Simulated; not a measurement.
# LuN, BLYP: a self-consistent calculation at fixed positions

Program: an electronic-structure code (development build), plane waves with its own PAW datasets. The cell is a known structure type with other elements put in, at an estimated volume, with no exact symmetry. It was generated, and needn't be a real material.

## Input

Lengths are in Å, energies in eV and positions fractional. Keys for the starting density, mixing and convergence are left out.

```yaml
crystal:
  lattice:
    - [-0.00333858, 2.37614978, 2.38244554]
    - [2.36947969, -0.00153373, 2.38064068]
    - [2.36651139, 2.37137662, 0.00143458]
  atoms:
    - { symbol: Lu, position: [0.036315, 0.941681, 0.982332] }
    - { symbol: "N", position: [0.474782, 0.51916, 0.491108] }
kpoints:
  mp_grid: { grid: [7, 7, 7], shift: [0.0, 0.0, 0.5] }
magnetization:
  spin_polarized: false
scf:
  occupations: { method: fermi_dirac }
  lower_state_search: "off"
hamiltonian:
  pseudopotentials: { kind: paw }
  xc: blyp
basis:
  ecutwfc: 420
```

## Result

- Free energy: -15144.8262 eV per cell, -7572.4131 eV per atom (its zero depends on the PAW datasets)
- Energy extrapolated to zero smearing: -15144.8261 eV per cell
- Valence electrons: 30
- k-points at the start of the run: 172
- Spin: not polarised

Electrons near each atom are the smooth valence density's integral over a sphere (radii in Å: Lu 1.40, N 1.02). The spheres may overlap, only waves up to 11 Å⁻¹ are summed, and the values aren't ionic charges.

| Atom | Electrons |
|---|---|
| Lu 1 | 23.22 |
| N 2 | 4.96 |

Long-wave Fourier components of the smooth valence density, as its integral over the cell times exp(-iG·r), in electrons:

| h k l | d, Å | Re | Im |
|---|---|---|---|
| 1 0 0 | 2.746 | 12.7 | -4.22 |
| 0 1 0 | 2.744 | 12.0 | 6.25 |
| 1 1 1 | 2.741 | 12.5 | 3.72 |
| 0 0 1 | 2.739 | 12.9 | 1.62 |
| 1 1 0 | 2.381 | 17.4 | 2.13 |
| 1 0 1 | 2.374 | 17.3 | -1.10 |
| 0 1 1 | 2.370 | 15.8 | 6.52 |
| 2 1 1 | 1.682 | 11.5 | 0.57 |
| 0 1 -1 | 1.680 | 11.2 | 2.31 |
| 1 0 -1 | 1.680 | 11.0 | -3.22 |
| 1 -1 0 | 1.680 | 9.76 | -5.28 |
| 1 2 1 | 1.679 | 9.69 | 5.81 |
| 1 1 2 | 1.675 | 10.8 | 3.76 |
| 2 1 0 | 1.436 | 7.04 | -0.86 |

This state isn't known to be the ground state.
